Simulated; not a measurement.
# Pd2InDy, PBE: a self-consistent calculation at fixed positions

Program: an electronic-structure code (development build), plane waves with its own PAW datasets. The cell is strained, with displaced atoms. It was generated, and needn't be a real material.

## Input

Lengths are in Å, energies in eV and positions fractional. Keys for the starting density, mixing and convergence are left out.

```yaml
crystal:
  lattice:
    - [-0.051547, 3.358039, 3.417384]
    - [3.297318, -0.016488, 3.382325]
    - [3.264989, 3.290651, 0.01584]
  atoms:
    - { symbol: Pd, position: [0.284589, 0.233718, 0.256583] }
    - { symbol: Pd, position: [0.761933, 0.725241, 0.704169] }
    - { symbol: In, position: [0.964497, 0.016758, 0.003807] }
    - { symbol: Dy, position: [0.504611, 0.459702, 0.541757] }
kpoints:
  mp_grid: { grid: [5, 5, 5], shift: [0.0, 0.5, 0.0] }
magnetization:
  spin_polarized: false
scf:
  occupations: { method: fermi_dirac }
  lower_state_search: "off"
hamiltonian:
  pseudopotentials: { kind: paw }
  xc: pbe
basis:
  ecutwfc: 420
```

## Result

- Free energy: -30147.7193 eV per cell, -7536.9298 eV per atom (its zero depends on the PAW datasets)
- Energy extrapolated to zero smearing: -30147.3156 eV per cell
- Valence electrons: 69
- k-points at the start of the run: 63
- Spin: not polarised

Electrons near each atom are the smooth valence density's integral over a sphere (radii in Å: Pd 1.40, In 1.40, Dy 1.40). The spheres may overlap, only waves up to 11 Å⁻¹ are summed, and the values aren't ionic charges.

| Atom | Electrons |
|---|---|
| Pd 1 | 17.37 |
| Pd 2 | 17.39 |
| In 3 | 11.62 |
| Dy 4 | 18.10 |

Long-wave Fourier components of the smooth valence density, as its integral over the cell times exp(-iG·r), in electrons:

| h k l | d, Å | Re | Im |
|---|---|---|---|
| 1 0 0 | 3.920 | -7.87 | 2.76 |
| 0 1 0 | 3.866 | -5.96 | -4.77 |
| 1 1 1 | 3.839 | 1.43 | 2.17 |
| 0 0 1 | 3.815 | -9.58 | 3.05 |
| 1 1 0 | 3.392 | -3.69 | 4.49 |
| 1 0 1 | 3.332 | -3.42 | -1.72 |
| 0 1 1 | 3.306 | -2.19 | -7.36 |
| 2 1 1 | 2.395 | 33.8 | 0.44 |
| 1 -1 0 | 2.377 | 33.5 | -6.07 |
| 1 0 -1 | 2.374 | 33.7 | -1.08 |
| 1 2 1 | 2.361 | 33.2 | 6.27 |
| 0 1 -1 | 2.359 | 33.1 | 4.74 |
| 1 1 2 | 2.318 | 31.4 | 1.14 |
| 2 1 0 | 2.054 | -1.58 | -0.52 |

This state isn't known to be the ground state.
